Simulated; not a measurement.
# Pb2Br2F2, r2SCAN: a self-consistent calculation at fixed positions

Program: an electronic-structure code (development build), plane waves with its own PAW datasets. The cell is a known structure type with other elements put in, at an estimated volume. It was generated, and needn't be a real material.

## Input

Lengths are in Å, energies in eV and positions fractional. Keys for the starting density, mixing and convergence are left out.

```yaml
crystal:
  lattice:
    - [4.21714, 0.0, 0.0]
    - [0.0, 4.21714, 0.0]
    - [0.0, 0.0, 7.434127]
  atoms:
    - { symbol: Pb, position: [0.0, 0.5, 0.205] }
    - { symbol: Pb, position: [0.5, 0.0, 0.795] }
    - { symbol: Br, position: [0.0, 0.5, 0.65] }
    - { symbol: Br, position: [0.5, 0.0, 0.35] }
    - { symbol: F, position: [0.5, 0.5, 0.0] }
    - { symbol: F, position: [0.0, 0.0, 0.0] }
kpoints:
  mp_grid: { grid: [4, 4, 3], shift: [0.5, 0.5, 0.5] }
magnetization:
  spin_polarized: false
scf:
  occupations: { method: fermi_dirac, width: 0.0999 }
  lower_state_search: "off"
hamiltonian:
  pseudopotentials: { kind: paw }
  xc: r2scan
basis:
  ecutwfc: 500
```

## Result

- Free energy: -31052.2173 eV per cell, -5175.3695 eV per atom (its zero depends on the PAW datasets)
- Energy extrapolated to zero smearing: -31052.2173 eV per cell
- Valence electrons: 56
- k-points at the start of the run: 6
- Spin: not polarised

Electrons near each atom are the smooth valence density's integral over a sphere (radii in Å: Pb 1.40, Br 1.40, F 0.96). The spheres may overlap, only waves up to 11 Å⁻¹ are summed, and the values aren't ionic charges.

| Atom | Electrons |
|---|---|
| Pb 1 | 11.71 |
| Pb 2 | 11.71 |
| Br 3 | 6.11 |
| Br 4 | 6.11 |
| F 5 | 6.69 |
| F 6 | 6.69 |

Long-wave Fourier components of the smooth valence density, as its integral over the cell times exp(-iG·r), in electrons:

| h k l | d, Å | Re | Im |
|---|---|---|---|
| 0 0 1 | 7.434 | 13.2 | 0.00 |
| 0 0 2 | 3.717 | -5.44 | 0.00 |
| 0 1 1 | 3.668 | 0.00 | 10.6 |
| 0 1 -1 | 3.668 | 0.00 | -10.6 |
| 1 0 1 | 3.668 | 0.00 | -10.6 |
| 1 0 -1 | 3.668 | 0.00 | 10.6 |
| 1 1 0 | 2.982 | -9.49 | 0.00 |
| 1 -1 0 | 2.982 | -9.49 | 0.00 |
| 0 1 2 | 2.788 | 0.00 | 12.1 |
| 0 1 -2 | 2.788 | 0.00 | -12.1 |
| 1 0 2 | 2.788 | 0.00 | -12.1 |
| 1 0 -2 | 2.788 | 0.00 | 12.1 |
| 1 1 1 | 2.768 | 9.64 | 0.00 |
| 1 1 -1 | 2.768 | 9.64 | 0.00 |

This state isn't known to be the ground state.
